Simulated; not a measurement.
# Si2MnPt2, r2SCAN: a self-consistent calculation at fixed positions

Program: an electronic-structure code (development build), plane waves with its own PAW datasets. The cell is a known structure type with other elements put in, at an estimated volume. It was generated, and needn't be a real material.

## Input

Lengths are in Å, energies in eV and positions fractional. Keys for the starting density, mixing and convergence are left out.

```yaml
crystal:
  lattice:
    - [0.0, 3.890592, 0.0]
    - [3.890592, 0.0, 0.0]
    - [1.945296, 1.945296, -4.721067]
  atoms:
    - { symbol: Si, position: [0.37, 0.37, 0.26] }
    - { symbol: Si, position: [0.63, 0.63, 0.74] }
    - { symbol: Mn, position: [0.0, 0.0, 0.0] }
    - { symbol: Pt, position: [0.75, 0.25, 0.5] }
    - { symbol: Pt, position: [0.25, 0.75, 0.5] }
kpoints:
  mp_grid: { grid: [5, 5, 4], shift: [0.5, 0.5, 0.0] }
magnetization:
  spin_polarized: false
scf:
  occupations: { method: gaussian, width: 0.1029 }
  lower_state_search: "off"
hamiltonian:
  pseudopotentials: { kind: paw }
  xc: r2scan
basis:
  ecutwfc: 500
```

## Result

- Free energy: -30253.6278 eV per cell, -6050.7256 eV per atom (its zero depends on the PAW datasets)
- Energy extrapolated to zero smearing: -30253.6034 eV per cell
- Valence electrons: 59
- k-points at the start of the run: 33
- Spin: not polarised

Electrons near each atom are the smooth valence density's integral over a sphere (radii in Å: Si 1.40, Mn 1.40, Pt 1.40). The spheres may overlap, only waves up to 11 Å⁻¹ are summed, and the values aren't ionic charges.

| Atom | Electrons |
|---|---|
| Si 1 | 4.56 |
| Si 2 | 4.56 |
| Mn 3 | 14.06 |
| Pt 4 | 17.76 |
| Pt 5 | 17.76 |

Long-wave Fourier components of the smooth valence density, as its integral over the cell times exp(-iG·r), in electrons:

| h k l | d, Å | Re | Im |
|---|---|---|---|
| 0 0 1 | 4.721 | -16.5 | 0.00 |
| 0 1 0 | 3.597 | 9.23 | 0.00 |
| 0 1 1 | 3.597 | 9.23 | 0.00 |
| 1 0 0 | 3.597 | 9.23 | 0.00 |
| 1 0 1 | 3.597 | 9.23 | 0.00 |
| 1 1 1 | 2.751 | -8.58 | 0.00 |
| 1 -1 0 | 2.751 | -8.58 | 0.00 |
| 0 1 2 | 2.447 | 9.80 | 0.00 |
| 0 1 -1 | 2.447 | 9.80 | 0.00 |
| 1 0 2 | 2.447 | 9.80 | 0.00 |
| 1 0 -1 | 2.447 | 9.80 | 0.00 |
| 1 1 0 | 2.377 | 25.4 | 0.00 |
| 1 -1 1 | 2.377 | 25.4 | 0.00 |
| 1 -1 -1 | 2.377 | 25.4 | 0.00 |

This state isn't known to be the ground state.
